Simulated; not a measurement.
# Sb2Ni2Sm, PBE: a self-consistent calculation at fixed positions

Program: an electronic-structure code (development build), plane waves with its own PAW datasets. The cell is disordered. It was generated, and needn't be a real material.

## Input

Lengths are in Å, energies in eV and positions fractional. Keys for the starting density, mixing and convergence are left out.

```yaml
crystal:
  lattice:
    - [4.301668, -0.165614, 1.008842]
    - [-0.773156, 5.401816, 0.058995]
    - [0.513507, -0.257332, 4.29535]
  atoms:
    - { symbol: Sb, position: [0.337307, 0.498352, 0.621818] }
    - { symbol: Sb, position: [0.289531, 0.032334, 0.672517] }
    - { symbol: Ni, position: [0.109327, 0.206617, 0.249768] }
    - { symbol: Ni, position: [0.945811, 0.62494, 0.401261] }
    - { symbol: Sm, position: [0.622899, 0.82237, 0.040121] }
kpoints:
  mp_grid: { grid: [5, 4, 5], shift: [0.5, 0.5, 0.5] }
magnetization:
  spin_polarized: false
scf:
  occupations: { method: fermi_dirac }
  lower_state_search: "off"
hamiltonian:
  pseudopotentials: { kind: paw }
  xc: pbe
basis:
  ecutwfc: 420
```

## Result

- Free energy: -32887.9089 eV per cell, -6577.5818 eV per atom (its zero depends on the PAW datasets)
- Energy extrapolated to zero smearing: -32887.5377 eV per cell
- Valence electrons: 82
- k-points at the start of the run: 50
- Spin: not polarised

Electrons near each atom are the smooth valence density's integral over a sphere (radii in Å: Sb 1.40, Ni 1.38, Sm 1.40). The spheres may overlap, only waves up to 11 Å⁻¹ are summed, and the values aren't ionic charges.

| Atom | Electrons |
|---|---|
| Sb 1 | 13.51 |
| Sb 2 | 13.54 |
| Ni 3 | 17.70 |
| Ni 4 | 17.80 |
| Sm 5 | 13.97 |

Long-wave Fourier components of the smooth valence density, as its integral over the cell times exp(-iG·r), in electrons:

| h k l | d, Å | Re | Im |
|---|---|---|---|
| 0 1 0 | 5.375 | -1.78 | 4.73 |
| 1 0 0 | 4.098 | 9.93 | -16.9 |
| 0 0 1 | 4.070 | -14.8 | -9.77 |
| 1 0 1 | 3.550 | -3.40 | -9.90 |
| 1 -1 0 | 3.545 | 13.7 | 3.19 |
| 0 1 -1 | 3.254 | 18.6 | -1.71 |
| 0 1 1 | 3.235 | 10.6 | 3.51 |
| 1 -1 1 | 3.180 | 9.94 | 11.7 |
| 1 1 0 | 3.033 | -25.5 | -10.0 |
| 1 1 1 | 2.784 | -6.70 | 4.93 |
| 0 2 0 | 2.688 | -0.23 | -16.4 |
| 1 0 -1 | 2.496 | -17.2 | 28.6 |
| 1 -2 0 | 2.433 | -3.94 | 10.4 |
| 1 -1 -1 | 2.350 | -0.58 | 18.6 |

This state isn't known to be the ground state.
